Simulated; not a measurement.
# O10Sr2CsTa3, LDA: a self-consistent calculation at fixed positions

Program: an electronic-structure code (development build), plane waves with its own PAW datasets. The cell is strained, with displaced atoms. It was generated, and needn't be a real material.

## Input

Lengths are in Å, energies in eV and positions fractional. Keys for the starting density, mixing and convergence are left out.

```yaml
crystal:
  lattice:
    - [3.86721528, -0.07725734, 0.02369819]
    - [-0.07725734, 3.83375602, 0.02937371]
    - [0.09442746, 0.11704206, 15.52969065]
  atoms:
    - { symbol: O, position: [0.98897672, 0.48452343, 0.25801452] }
    - { symbol: O, position: [0.49132021, 0.00115307, 0.25422644] }
    - { symbol: O, position: [0.01033985, 0.51061194, 0.73988263] }
    - { symbol: O, position: [0.50922111, 0.0065064, 0.74390965] }
    - { symbol: Sr, position: [0.49965072, 0.49988903, 0.14171645] }
    - { symbol: Sr, position: [0.49305582, 0.50768302, 0.85220411] }
    - { symbol: O, position: [0.99736991, 0.98640047, 0.39815583] }
    - { symbol: O, position: [0.99934395, 0.00214612, 0.60446438] }
    - { symbol: Cs, position: [0.50295056, 0.50634497, 0.50034146] }
    - { symbol: Ta, position: [0.99187487, 0.99484072, 0.28095073] }
    - { symbol: Ta, position: [0.0072305, 0.99203035, 0.7202725] }
    - { symbol: O, position: [0.01116487, 0.00943892, 0.12664484] }
    - { symbol: O, position: [0.00226181, 0.9810394, 0.86999362] }
    - { symbol: O, position: [0.01066173, 0.50363048, 0.99990896] }
    - { symbol: O, position: [0.5069978, 0.00728266, 0.99935807] }
    - { symbol: Ta, position: [0.99588049, 0.00189124, 0.99839039] }
kpoints:
  mp_grid: { grid: [5, 5, 2], shift: [0.5, 0.0, 0.5] }
magnetization:
  spin_polarized: false
scf:
  occupations: { method: gaussian, width: 0.0219 }
  lower_state_search: "off"
hamiltonian:
  pseudopotentials: { kind: paw }
  xc: lda
basis:
  ecutwfc: 420
```

## Result

- Free energy: -47016.4109 eV per cell, -2938.5257 eV per atom (its zero depends on the PAW datasets)
- Energy extrapolated to zero smearing: -47016.4109 eV per cell
- Valence electrons: 128
- k-points at the start of the run: 25
- Spin: not polarised

Electrons near each atom are the smooth valence density's integral over a sphere (radii in Å: O 0.95, Sr 1.40, Cs 1.40, Ta 1.40). The spheres may overlap, only waves up to 11 Å⁻¹ are summed, and the values aren't ionic charges.

| Atom | Electrons |
|---|---|
| O 1 | 5.82 |
| O 2 | 5.79 |
| O 3 | 5.84 |
| O 4 | 5.81 |
| Sr 5 | 8.09 |
| Sr 6 | 8.11 |
| O 7 | 5.66 |
| O 8 | 5.68 |
| Cs 9 | 6.68 |
| Ta 10 | 12.19 |
| Ta 11 | 12.36 |
| O 12 | 5.69 |
| O 13 | 5.71 |
| O 14 | 5.84 |
| O 15 | 5.83 |
| Ta 16 | 12.34 |

Long-wave Fourier components of the smooth valence density, as the integral over the cell of the density times exp(-iG·r), in electrons:

| h k l | d, Å | Re | Im |
|---|---|---|---|
| 0 0 1 | 15.527 | 20.5 | 0.57 |
| 0 0 2 | 7.764 | -15.4 | -0.11 |
| 0 0 3 | 5.176 | 10.7 | -0.80 |
| 0 0 4 | 3.882 | 25.2 | -0.25 |
| 1 0 0 | 3.865 | 28.6 | -0.34 |
| 0 1 0 | 3.831 | 28.5 | 1.19 |
| 1 0 1 | 3.761 | 1.67 | -0.45 |
| 1 0 -1 | 3.739 | -0.11 | -0.64 |
| 0 1 1 | 3.733 | -0.14 | -0.32 |
| 0 1 -1 | 3.706 | 2.64 | -0.51 |
| 1 0 2 | 3.477 | -5.67 | 0.48 |
| 0 1 2 | 3.457 | -6.82 | 0.09 |
| 1 0 -2 | 3.442 | -4.75 | -0.09 |
| 0 1 -2 | 3.414 | -3.78 | -0.56 |

This state isn't known to be the ground state.
